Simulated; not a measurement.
# Co6Tl6Sr, a composed functional: a self-consistent calculation at fixed positions

Program: an electronic-structure code (development build), plane waves with its own PAW datasets. The cell is a known structure type with other elements put in, then strained and with its atoms displaced. It was generated, and needn't be a real material.

## Input

Lengths are in Å, energies in eV and positions fractional. Keys for the starting density, mixing and convergence are left out.

```yaml
crystal:
  lattice:
    - [5.809656, -0.028083, -0.006063]
    - [-2.929148, 5.060429, 0.02046]
    - [-0.009282, 0.030813, 8.981296]
  atoms:
    - { symbol: Co, position: [0.48699, 0.021282, 0.241589] }
    - { symbol: Co, position: [0.502344, 0.519606, 0.272918] }
    - { symbol: Co, position: [0.927586, 0.453342, 0.254303] }
    - { symbol: Co, position: [0.01349, 0.49827, 0.740653] }
    - { symbol: Co, position: [0.514326, 0.508993, 0.742303] }
    - { symbol: Co, position: [0.516447, 0.998778, 0.768021] }
    - { symbol: Tl, position: [0.007408, 0.001337, 0.350301] }
    - { symbol: Tl, position: [0.9892, 0.010153, 0.672555] }
    - { symbol: Tl, position: [0.331649, 0.701327, 0.492507] }
    - { symbol: Tl, position: [0.661374, 0.351011, 0.522158] }
    - { symbol: Sr, position: [0.985398, 0.008342, 0.999959] }
    - { symbol: Tl, position: [0.359998, 0.683766, 0.988059] }
    - { symbol: Tl, position: [0.655145, 0.352182, 0.990926] }
kpoints:
  mp_grid: { grid: [4, 4, 2], shift: [0.5, 0.0, 0.0] }
magnetization:
  spin_polarized: false
scf:
  occupations: { method: fermi_dirac }
  lower_state_search: "off"
hamiltonian:
  pseudopotentials: { kind: paw }
  xc:
    exchange: { pbe: { weight: 1.0, kappa: 1.274, mu: 0.2614 } }
    correlation: lda
basis:
  ecutwfc: 420
```

## Result

- Free energy: -104409.4629 eV per cell, -8031.4971 eV per atom (its zero depends on the PAW datasets)
- Energy extrapolated to zero smearing: -104409.1204 eV per cell
- Valence electrons: 190
- k-points at the start of the run: 16
- Spin: not polarised

Electrons near each atom are the smooth valence density's integral over a sphere (radii in Å: Co 1.39, Tl 1.40, Sr 1.40). The spheres may overlap, only waves up to 11 Å⁻¹ are summed, and the values aren't ionic charges.

| Atom | Electrons |
|---|---|
| Co 1 | 16.36 |
| Co 2 | 16.34 |
| Co 3 | 16.34 |
| Co 4 | 16.39 |
| Co 5 | 16.47 |
| Co 6 | 16.45 |
| Tl 7 | 11.36 |
| Tl 8 | 11.40 |
| Tl 9 | 11.41 |
| Tl 10 | 11.48 |
| Sr 11 | 8.13 |
| Tl 12 | 11.48 |
| Tl 13 | 11.48 |

Long-wave Fourier components of the smooth valence density, as its integral over the cell times exp(-iG·r), in electrons:

| h k l | d, Å | Re | Im |
|---|---|---|---|
| 0 0 1 | 8.981 | -5.48 | 3.65 |
| 1 -1 0 | 5.056 | -21.0 | -1.96 |
| 0 1 0 | 5.046 | -21.5 | -2.19 |
| 1 0 0 | 5.014 | -26.9 | 8.54 |
| 0 0 2 | 4.491 | -51.4 | 5.61 |
| 1 -1 -1 | 4.416 | 1.61 | 1.79 |
| 0 1 1 | 4.412 | -1.48 | -2.00 |
| 1 -1 1 | 4.396 | -11.3 | 1.60 |
| 0 1 -1 | 4.386 | 5.45 | 0.64 |
| 1 0 1 | 4.381 | -4.44 | 2.26 |
| 1 0 -1 | 4.375 | -7.57 | 0.38 |
| 1 -1 -2 | 3.366 | 13.1 | -2.35 |
| 0 1 2 | 3.366 | 6.28 | 6.68 |
| 1 -1 2 | 3.349 | 8.25 | 2.17 |

This state isn't known to be the ground state.
